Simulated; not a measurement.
# C2Pd, a composed functional: a self-consistent calculation at fixed positions

Program: an electronic-structure code (development build), plane waves with its own PAW datasets. The cell is a known structure type with other elements put in, at an estimated volume. It was generated, and needn't be a real material.

## Input

Lengths are in Å, energies in eV and positions fractional. Keys for the starting density, mixing and convergence are left out.

```yaml
crystal:
  lattice:
    - [3.06263102, 0.0, 0.0]
    - [-1.53131551, 2.65231734, 0.0]
    - [0.0, 0.0, 4.11084102]
  atoms:
    - { symbol: C, position: [0.3333, 0.6667, 0.25] }
    - { symbol: C, position: [0.6667, 0.3333, 0.75] }
    - { symbol: Pd, position: [0.0, 0.0, 0.0] }
kpoints:
  mp_grid: { grid: [7, 7, 5], shift: [0.0, 0.0, 0.0] }
magnetization:
  spin_polarized: false
scf:
  occupations: { method: fermi_dirac }
  lower_state_search: "off"
hamiltonian:
  pseudopotentials: { kind: paw }
  xc: { exchange: pbe, correlation: lyp }
basis:
  ecutwfc: 420
```

## Result

- Free energy: -7463.9141 eV per cell, -2487.9714 eV per atom (its zero depends on the PAW datasets)
- Energy extrapolated to zero smearing: -7463.8766 eV per cell
- Valence electrons: 26
- k-points at the start of the run: 72
- Spin: not polarised

Electrons near each atom are the smooth valence density's integral over a sphere (radii in Å: C 1.06, Pd 1.40). The spheres may overlap, only waves up to 11 Å⁻¹ are summed, and the values aren't ionic charges.

| Atom | Electrons |
|---|---|
| C 1 | 3.58 |
| C 2 | 3.58 |
| Pd 3 | 18.13 |

Long-wave Fourier components of the smooth valence density, as its integral over the cell times exp(-iG·r), in electrons:

| h k l | d, Å | Re | Im |
|---|---|---|---|
| 0 0 1 | 4.111 | 13.9 | 0.00 |
| 0 1 0 | 2.652 | 8.44 | 0.00 |
| 1 0 0 | 2.652 | 8.44 | 0.00 |
| 1 -1 0 | 2.652 | 8.44 | 0.00 |
| 0 1 1 | 2.229 | 11.0 | 0.00 |
| 0 1 -1 | 2.229 | 6.04 | 0.00 |
| 1 0 1 | 2.229 | 6.04 | 0.00 |
| 1 0 -1 | 2.229 | 11.0 | 0.00 |
| 1 -1 1 | 2.229 | 11.0 | 0.00 |
| 1 -1 -1 | 2.229 | 6.04 | 0.00 |
| 0 0 2 | 2.055 | 5.16 | 0.00 |
| 0 1 2 | 1.625 | 5.74 | 0.00 |
| 0 1 -2 | 1.625 | 5.62 | 0.00 |
| 1 0 2 | 1.625 | 5.62 | 0.00 |

This state isn't known to be the ground state.
